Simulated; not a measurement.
# As4H12, r2SCAN: a self-consistent calculation at fixed positions

Program: an electronic-structure code (development build), plane waves with its own PAW datasets. The cell is a slab in vacuum. It was generated, and needn't be a real material.

## Input

Lengths are in Å, energies in eV and positions fractional. Keys for the starting density, mixing and convergence are left out.

```yaml
crystal:
  lattice:
    - [6.296709, 0.0, 0.0]
    - [-0.077382, 6.2295, 0.0]
    - [0.0, 0.0, 20.53875898]
  atoms:
    - { symbol: As, position: [0.247294, 0.240094, 0.60850376] }
    - { symbol: As, position: [0.748526, 0.741975, 0.60506762] }
    - { symbol: As, position: [0.740385, 0.245357, 0.45107099] }
    - { symbol: As, position: [0.247377, 0.756247, 0.45366882] }
    - { symbol: H, position: [0.487126, 0.989217, 0.58560088] }
    - { symbol: H, position: [0.68256, 0.485488, 0.52764349] }
    - { symbol: H, position: [0.502509, 0.988098, 0.47220174] }
    - { symbol: H, position: [0.308261, 0.482992, 0.52878467] }
    - { symbol: H, position: [0.19223, 0.492014, 0.53076045] }
    - { symbol: H, position: [0.002876, 0.684644, 0.37403638] }
    - { symbol: H, position: [0.818523, 0.492557, 0.53111147] }
    - { symbol: H, position: [0.004969, 0.32402, 0.37523236] }
    - { symbol: H, position: [0.497124, 0.982764, 0.62990333] }
    - { symbol: H, position: [0.9989, 0.184073, 0.37435186] }
    - { symbol: H, position: [0.502849, 0.996989, 0.43204931] }
    - { symbol: H, position: [0.993904, 0.815198, 0.37009668] }
kpoints:
  mp_grid: { grid: [3, 3, 1], shift: [0.0, 0.0, 0.0] }
magnetization:
  spin_polarized: false
scf:
  occupations: { method: fermi_dirac }
hamiltonian:
  pseudopotentials: { kind: paw }
  xc: r2scan
basis:
  ecutwfc: 500
```

## Result

- Free energy: -19633.4795 eV per cell, -1227.0925 eV per atom (its zero depends on the PAW datasets)
- Energy extrapolated to zero smearing: -19633.2991 eV per cell
- Valence electrons: 72
- k-points at the start of the run: 5
- Spin: not polarised

Electrons near each atom are the smooth valence density's integral over a sphere (radii in Å: As 1.40, H 0.66). The spheres may overlap, only waves up to 11 Å⁻¹ are summed, and the values aren't ionic charges.

| Atom | Electrons |
|---|---|
| As 1 | 13.52 |
| As 2 | 13.53 |
| As 3 | 13.59 |
| As 4 | 13.57 |
| H 5 | 0.62 |
| H 6 | 0.67 |
| H 7 | 0.70 |
| H 8 | 0.78 |
| H 9 | 0.78 |
| H 10 | 0.72 |
| H 11 | 0.67 |
| H 12 | 0.68 |
| H 13 | 0.63 |
| H 14 | 0.68 |
| H 15 | 0.70 |
| H 16 | 0.72 |

Long-wave Fourier components of the smooth valence density, as its integral over the cell times exp(-iG·r), in electrons:

| h k l | d, Å | Re | Im |
|---|---|---|---|
| 0 0 1 | 20.539 | -61.7 | 8.30 |
| 0 0 2 | 10.269 | 35.7 | -10.1 |
| 0 0 3 | 6.846 | -6.13 | 2.87 |
| 1 0 0 | 6.296 | -0.46 | -0.13 |
| 0 1 0 | 6.229 | 0.97 | 0.01 |
| 1 0 1 | 6.020 | 1.48 | -2.71 |
| 1 0 -1 | 6.020 | 0.51 | 2.70 |
| 0 1 1 | 5.961 | -0.53 | -0.40 |
| 0 1 -1 | 5.961 | -0.55 | 0.02 |
| 1 0 2 | 5.368 | -2.69 | 3.69 |
| 1 0 -2 | 5.368 | -1.55 | -3.23 |
| 0 1 2 | 5.326 | -0.30 | 1.39 |
| 0 1 -2 | 5.326 | -0.77 | -0.21 |
| 0 0 4 | 5.135 | -15.1 | 10.9 |

This state isn't known to be the ground state.
